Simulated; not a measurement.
# Sm2P4Cu2, PBE: a self-consistent calculation at fixed positions

Program: an electronic-structure code (development build), plane waves with its own PAW datasets. The cell is strained, with displaced atoms. It was generated, and needn't be a real material.

## Input

Lengths are in Å, energies in eV and positions fractional. Keys for the starting density, mixing and convergence are left out.

```yaml
crystal:
  lattice:
    - [0.06895, 3.743979, 0.0913]
    - [3.806794, 0.06895, 0.118107]
    - [1.638975, 1.675407, -8.983229]
  atoms:
    - { symbol: Sm, position: [0.123446, 0.174997, 0.767906] }
    - { symbol: Sm, position: [0.924569, 0.846444, 0.234214] }
    - { symbol: P, position: [0.392701, 0.288013, 0.337752] }
    - { symbol: P, position: [0.657171, 0.663353, 0.686279] }
    - { symbol: Cu, position: [0.78987, 0.300403, 0.506742] }
    - { symbol: Cu, position: [0.233065, 0.816914, 0.500048] }
    - { symbol: P, position: [0.527965, 0.970223, 0.00867] }
    - { symbol: P, position: [0.080783, 0.464774, 0.000645] }
kpoints:
  mp_grid: { grid: [5, 5, 2], shift: [0.0, 0.0, 0.5] }
magnetization:
  spin_polarized: false
scf:
  occupations: { method: fermi_dirac }
  lower_state_search: "off"
hamiltonian:
  pseudopotentials: { kind: paw }
  xc: pbe
basis:
  ecutwfc: 420
```

## Result

- Free energy: -32758.9986 eV per cell, -4094.8748 eV per atom (its zero depends on the PAW datasets)
- Energy extrapolated to zero smearing: -32758.3511 eV per cell
- Valence electrons: 90
- k-points at the start of the run: 25
- Spin: not polarised

Electrons near each atom are the smooth valence density's integral over a sphere (radii in Å: Sm 1.40, P 1.39, Cu 1.40). The spheres may overlap, only waves up to 11 Å⁻¹ are summed, and the values aren't ionic charges.

| Atom | Electrons |
|---|---|
| Sm 1 | 14.00 |
| Sm 2 | 13.93 |
| P 3 | 4.85 |
| P 4 | 4.78 |
| Cu 5 | 18.90 |
| Cu 6 | 18.89 |
| P 7 | 4.52 |
| P 8 | 4.58 |

Long-wave Fourier components of the smooth valence density, as its integral over the cell times exp(-iG·r), in electrons:

| h k l | d, Å | Re | Im |
|---|---|---|---|
| 0 0 1 | 9.066 | -28.7 | 0.82 |
| 0 0 2 | 4.533 | 12.8 | -0.92 |
| 0 1 0 | 3.766 | 10.3 | -1.77 |
| 1 0 0 | 3.697 | 18.5 | -3.17 |
| 0 1 1 | 3.673 | 14.5 | -1.53 |
| 1 0 1 | 3.627 | 5.32 | -1.77 |
| 0 1 -1 | 3.311 | -13.0 | 2.73 |
| 1 0 -1 | 3.250 | -10.0 | 0.47 |
| 0 1 2 | 3.130 | -1.56 | 0.10 |
| 1 0 2 | 3.113 | -1.87 | -0.34 |
| 0 0 3 | 3.022 | -27.6 | 0.82 |
| 1 1 1 | 2.712 | -9.69 | 9.07 |
| 0 1 -2 | 2.709 | -9.53 | -0.61 |
| 1 0 -2 | 2.668 | -10.8 | 1.28 |

This state isn't known to be the ground state.
